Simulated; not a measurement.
# Nb2Ge2As2, a composed functional: a self-consistent calculation at fixed positions

Program: an electronic-structure code (development build), plane waves with its own PAW datasets. The cell is a known structure type with other elements put in, at an estimated volume. It was generated, and needn't be a real material.

## Input

Lengths are in Å, energies in eV and positions fractional. Keys for the starting density, mixing and convergence are left out.

```yaml
crystal:
  lattice:
    - [3.602823, 0.0, 0.0]
    - [0.0, 3.602823, 0.0]
    - [0.0, 0.0, 7.993221]
  atoms:
    - { symbol: Nb, position: [0.25, 0.25, 0.24875] }
    - { symbol: Nb, position: [0.75, 0.75, 0.75125] }
    - { symbol: Ge, position: [0.75, 0.25, 0.0] }
    - { symbol: Ge, position: [0.25, 0.75, 0.0] }
    - { symbol: As, position: [0.25, 0.25, 0.61556] }
    - { symbol: As, position: [0.75, 0.75, 0.38444] }
kpoints:
  mp_grid: { grid: [5, 5, 3], shift: [0.5, 0.5, 0.5] }
magnetization:
  spin_polarized: false
scf:
  occupations: { method: fermi_dirac }
  lower_state_search: "off"
hamiltonian:
  pseudopotentials: { kind: paw }
  xc: { exchange: { slater: 0.8, pbe: 0.2 }, correlation: vwn5 }
basis:
  ecutwfc: 420
```

## Result

- Free energy: -27024.7334 eV per cell, -4504.1222 eV per atom (its zero depends on the PAW datasets)
- Energy extrapolated to zero smearing: -27024.7125 eV per cell
- Valence electrons: 84
- k-points at the start of the run: 12
- Spin: not polarised

Electrons near each atom are the smooth valence density's integral over a sphere (radii in Å: Nb 1.40, Ge 1.40, As 1.40). The spheres may overlap, only waves up to 11 Å⁻¹ are summed, and the values aren't ionic charges.

| Atom | Electrons |
|---|---|
| Nb 1 | 11.39 |
| Nb 2 | 11.39 |
| Ge 3 | 13.43 |
| Ge 4 | 13.43 |
| As 5 | 14.09 |
| As 6 | 14.09 |

Long-wave Fourier components of the smooth valence density, as its integral over the cell times exp(-iG·r), in electrons:

| h k l | d, Å | Re | Im |
|---|---|---|---|
| 0 0 1 | 7.993 | 5.44 | 0.00 |
| 0 0 2 | 3.997 | 7.45 | 0.00 |
| 0 1 1 | 3.285 | -0.80 | 0.00 |
| 0 1 -1 | 3.285 | 0.80 | 0.00 |
| 1 0 1 | 3.285 | -0.80 | 0.00 |
| 1 0 -1 | 3.285 | 0.80 | 0.00 |
| 0 1 2 | 2.676 | -18.7 | 0.00 |
| 0 1 -2 | 2.676 | 18.7 | 0.00 |
| 1 0 2 | 2.676 | -18.7 | 0.00 |
| 1 0 -2 | 2.676 | 18.7 | 0.00 |
| 0 0 3 | 2.664 | 28.2 | 0.00 |
| 1 1 0 | 2.548 | -11.3 | 0.00 |
| 1 -1 0 | 2.548 | 11.3 | 0.00 |
| 1 1 1 | 2.427 | 29.7 | 0.00 |

This state isn't known to be the ground state.
